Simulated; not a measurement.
# Sb5O10, a composed functional: a self-consistent calculation at fixed positions

Program: an electronic-structure code (development build), plane waves with its own PAW datasets. The cell is a slab in vacuum. It was generated, and needn't be a real material.

## Input

Lengths are in Å, energies in eV and positions fractional. Keys for the starting density, mixing and convergence are left out.

```yaml
crystal:
  lattice:
    - [9.291114, 0.0, 0.0]
    - [-0.928062, -3.989972, 0.0]
    - [0.0, 0.0, 19.657048]
  atoms:
    - { symbol: Sb, position: [0.672559, 0.270711, 0.059635] }
    - { symbol: Sb, position: [0.301008, 0.577535, 0.12722] }
    - { symbol: Sb, position: [0.93951, 0.894409, 0.198926] }
    - { symbol: Sb, position: [0.567032, 0.190198, 0.262439] }
    - { symbol: Sb, position: [0.19033, 0.495711, 0.336334] }
    - { symbol: O, position: [0.199185, 0.53816, 0.008352] }
    - { symbol: O, position: [0.836753, 0.83416, 0.077987] }
    - { symbol: O, position: [0.461323, 0.161331, 0.149019] }
    - { symbol: O, position: [0.081393, 0.464653, 0.215035] }
    - { symbol: O, position: [0.720918, 0.789811, 0.282481] }
    - { symbol: O, position: [0.515053, 0.688112, 0.043872] }
    - { symbol: O, position: [0.153022, 0.016446, 0.108961] }
    - { symbol: O, position: [0.778861, 0.29053, 0.180015] }
    - { symbol: O, position: [0.406556, 0.619179, 0.249783] }
    - { symbol: O, position: [0.040408, 0.938177, 0.31996] }
kpoints:
  mp_grid: { grid: [2, 5, 1], shift: [0.5, 0.5, 0.0] }
magnetization:
  spin_polarized: false
scf:
  occupations: { method: fermi_dirac }
  lower_state_search: "off"
hamiltonian:
  pseudopotentials: { kind: paw }
  xc: { exchange: { b88: 0.85, rpw86: 0.15 }, correlation: lda }
basis:
  ecutwfc: 420
```

## Result

- Free energy: -38589.7994 eV per cell, -2572.6533 eV per atom (its zero depends on the PAW datasets)
- Energy extrapolated to zero smearing: -38589.5128 eV per cell
- Valence electrons: 135
- k-points at the start of the run: 5
- Spin: not polarised

Electrons near each atom are the smooth valence density's integral over a sphere (radii in Å: Sb 1.40, O 0.95). The spheres may overlap, only waves up to 11 Å⁻¹ are summed, and the values aren't ionic charges.

| Atom | Electrons |
|---|---|
| Sb 1 | 12.51 |
| Sb 2 | 12.49 |
| Sb 3 | 12.51 |
| Sb 4 | 12.59 |
| Sb 5 | 12.60 |
| O 6 | 5.18 |
| O 7 | 5.38 |
| O 8 | 5.47 |
| O 9 | 5.47 |
| O 10 | 5.42 |
| O 11 | 5.39 |
| O 12 | 5.37 |
| O 13 | 5.47 |
| O 14 | 5.46 |
| O 15 | 5.41 |

Long-wave Fourier components of the smooth valence density, as its integral over the cell times exp(-iG·r), in electrons:

| h k l | d, Å | Re | Im |
|---|---|---|---|
| 0 0 1 | 19.657 | 45.3 | -98.9 |
| 0 0 2 | 9.829 | -32.2 | -37.3 |
| 1 0 0 | 9.050 | -2.78 | -5.17 |
| 1 0 1 | 8.220 | -12.6 | 4.61 |
| 1 0 -1 | 8.220 | -5.34 | 6.85 |
| 1 0 2 | 6.657 | 1.59 | 7.09 |
| 1 0 -2 | 6.657 | -14.5 | -6.49 |
| 0 0 3 | 6.552 | 3.35 | -0.93 |
| 1 0 3 | 5.307 | -10.6 | -0.71 |
| 1 0 -3 | 5.307 | 2.06 | -6.29 |
| 0 0 4 | 4.914 | 3.91 | -22.9 |
| 2 0 0 | 4.525 | -6.92 | -15.0 |
| 2 0 1 | 4.410 | -15.6 | 0.49 |
| 2 0 -1 | 4.410 | -0.68 | 3.65 |

This state isn't known to be the ground state.
